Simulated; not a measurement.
# CuNMn3, PBE: a self-consistent calculation at fixed positions

Program: an electronic-structure code (development build), plane waves with its own PAW datasets. The cell is a known structure type with other elements put in, then strained and with its atoms displaced. It was generated, and needn't be a real material.

## Input

Lengths are in Å, energies in eV and positions fractional. Keys for the starting density, mixing and convergence are left out.

```yaml
crystal:
  lattice:
    - [3.901616, 0.014873, -0.001974]
    - [0.014873, 3.884699, -1.1e-05]
    - [-0.001974, -1.1e-05, 3.918045]
  atoms:
    - { symbol: Cu, position: [0.004032, 0.021243, 0.026809] }
    - { symbol: "N", position: [0.522647, 0.459171, 0.466441] }
    - { symbol: Mn, position: [0.993711, 0.51468, 0.565973] }
    - { symbol: Mn, position: [0.508026, 0.938423, 0.511483] }
    - { symbol: Mn, position: [0.517429, 0.488999, 0.042827] }
kpoints:
  mp_grid: { grid: [5, 5, 5], shift: [0.0, 0.0, 0.5] }
magnetization:
  spin_polarized: false
scf:
  occupations: { method: fermi_dirac }
  lower_state_search: "off"
hamiltonian:
  pseudopotentials: { kind: paw }
  xc: pbe
basis:
  ecutwfc: 420
```

## Result

- Free energy: -18704.5937 eV per cell, -3740.9187 eV per atom (its zero depends on the PAW datasets)
- Energy extrapolated to zero smearing: -18704.4654 eV per cell
- Valence electrons: 69
- k-points at the start of the run: 63
- Spin: not polarised

Electrons near each atom are the smooth valence density's integral over a sphere (radii in Å: Cu 1.40, N 1.02, Mn 1.40). The spheres may overlap, only waves up to 11 Å⁻¹ are summed, and the values aren't ionic charges.

| Atom | Electrons |
|---|---|
| Cu 1 | 18.55 |
| N 2 | 5.30 |
| Mn 3 | 14.87 |
| Mn 4 | 14.94 |
| Mn 5 | 15.31 |

Long-wave Fourier components of the smooth valence density, as its integral over the cell times exp(-iG·r), in electrons:

| h k l | d, Å | Re | Im |
|---|---|---|---|
| 0 0 1 | 3.918 | 0.79 | -1.03 |
| 1 0 0 | 3.901 | 0.42 | 2.54 |
| 0 1 0 | 3.885 | -0.48 | 1.70 |
| 1 0 -1 | 2.766 | 8.01 | -4.85 |
| 1 1 0 | 2.763 | 7.58 | -5.05 |
| 1 0 1 | 2.763 | 8.25 | 3.62 |
| 0 1 1 | 2.759 | 5.68 | -8.63 |
| 0 1 -1 | 2.759 | 8.29 | -3.96 |
| 1 -1 0 | 2.742 | 7.72 | 1.43 |
| 1 1 -1 | 2.259 | 33.6 | 8.61 |
| 1 1 1 | 2.257 | 32.9 | -8.94 |
| 1 -1 -1 | 2.247 | 33.0 | 6.94 |
| 1 -1 1 | 2.246 | 32.6 | -10.3 |
| 0 0 2 | 1.959 | 30.8 | -13.1 |

This state isn't known to be the ground state.
